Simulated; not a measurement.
# C2NH7, a composed functional: a self-consistent calculation at fixed positions

Program: an electronic-structure code (development build), plane waves with its own PAW datasets. The system is an isolated atom, molecule or cluster in a periodic box.

## Input

Lengths are in Å, energies in eV and positions fractional. Keys for the starting density, mixing and convergence are left out.

```yaml
crystal:
  lattice:
    - [14.340119, 0.0, 0.0]
    - [0.0, 14.163193, 0.0]
    - [0.0, 0.0, 14.208227]
  atoms:
    - { symbol: C, position: [0.55781565, 0.524857683, 0.548480724] }
    - { symbol: C, position: [0.515916974, 0.531329467, 0.451569917] }
    - { symbol: "N", position: [0.43951361, 0.461597713, 0.441798412] }
    - { symbol: H, position: [0.605857614, 0.580172003, 0.559014366] }
    - { symbol: H, position: [0.592478198, 0.457454279, 0.555663333] }
    - { symbol: H, position: [0.502321891, 0.529902365, 0.602198865] }
    - { symbol: H, position: [0.569015887, 0.515303415, 0.397801135] }
    - { symbol: H, position: [0.488957308, 0.600934015, 0.439758717] }
    - { symbol: H, position: [0.466061455, 0.399065985, 0.458041738] }
    - { symbol: H, position: [0.394142386, 0.476437419, 0.496497808] }
kpoints:
  mp_grid: { grid: [1, 1, 1], shift: [0, 0, 0] }
magnetization:
  spin_polarized: false
scf:
  occupations: { method: fermi_dirac }
hamiltonian:
  pseudopotentials: { kind: paw }
  xc: { preset: r2scan0, exx: 0.098 }
basis:
  ecutwfc: 500
```

## Result

- Free energy: -1001.1473 eV per cell, -100.1147 eV per atom (its zero depends on the PAW datasets)
- Valence electrons: 20
- k-points at the start of the run: 1
- Spin: not polarised

Electrons near each atom are the smooth valence density's integral over a sphere (radii in Å: C 1.06, N 1.02, H 0.66). The spheres may overlap, only waves up to 11 Å⁻¹ are summed, and the values aren't ionic charges.

| Atom | Electrons |
|---|---|
| C 1 | 4.72 |
| C 2 | 4.74 |
| N 3 | 5.48 |
| H 4 | 0.93 |
| H 5 | 0.90 |
| H 6 | 0.87 |
| H 7 | 0.88 |
| H 8 | 0.92 |
| H 9 | 1.03 |
| H 10 | 0.95 |

Long-wave Fourier components of the smooth valence density, as its integral over the cell times exp(-iG·r), in electrons:

| h k l | d, Å | Re | Im |
|---|---|---|---|
| 1 0 0 | 14.340 | -18.3 | 0.58 |
| 0 0 1 | 14.208 | -18.2 | -1.81 |
| 0 1 0 | 14.163 | -18.8 | 0.53 |
| 1 0 1 | 10.093 | 15.3 | 1.27 |
| 1 0 -1 | 10.093 | 17.9 | -2.25 |
| 1 1 0 | 10.077 | 16.0 | -1.10 |
| 1 -1 0 | 10.077 | 18.2 | -0.02 |
| 0 1 1 | 10.031 | 16.6 | 1.21 |
| 0 1 -1 | 10.031 | 17.6 | -2.12 |
| 1 1 1 | 8.220 | -13.0 | -0.55 |
| 1 1 -1 | 8.220 | -16.2 | 2.43 |
| 1 -1 1 | 8.220 | -15.8 | -1.72 |
| 1 -1 -1 | 8.220 | -17.4 | 1.73 |
| 2 0 0 | 7.170 | 13.7 | -0.92 |

This state isn't known to be the ground state.
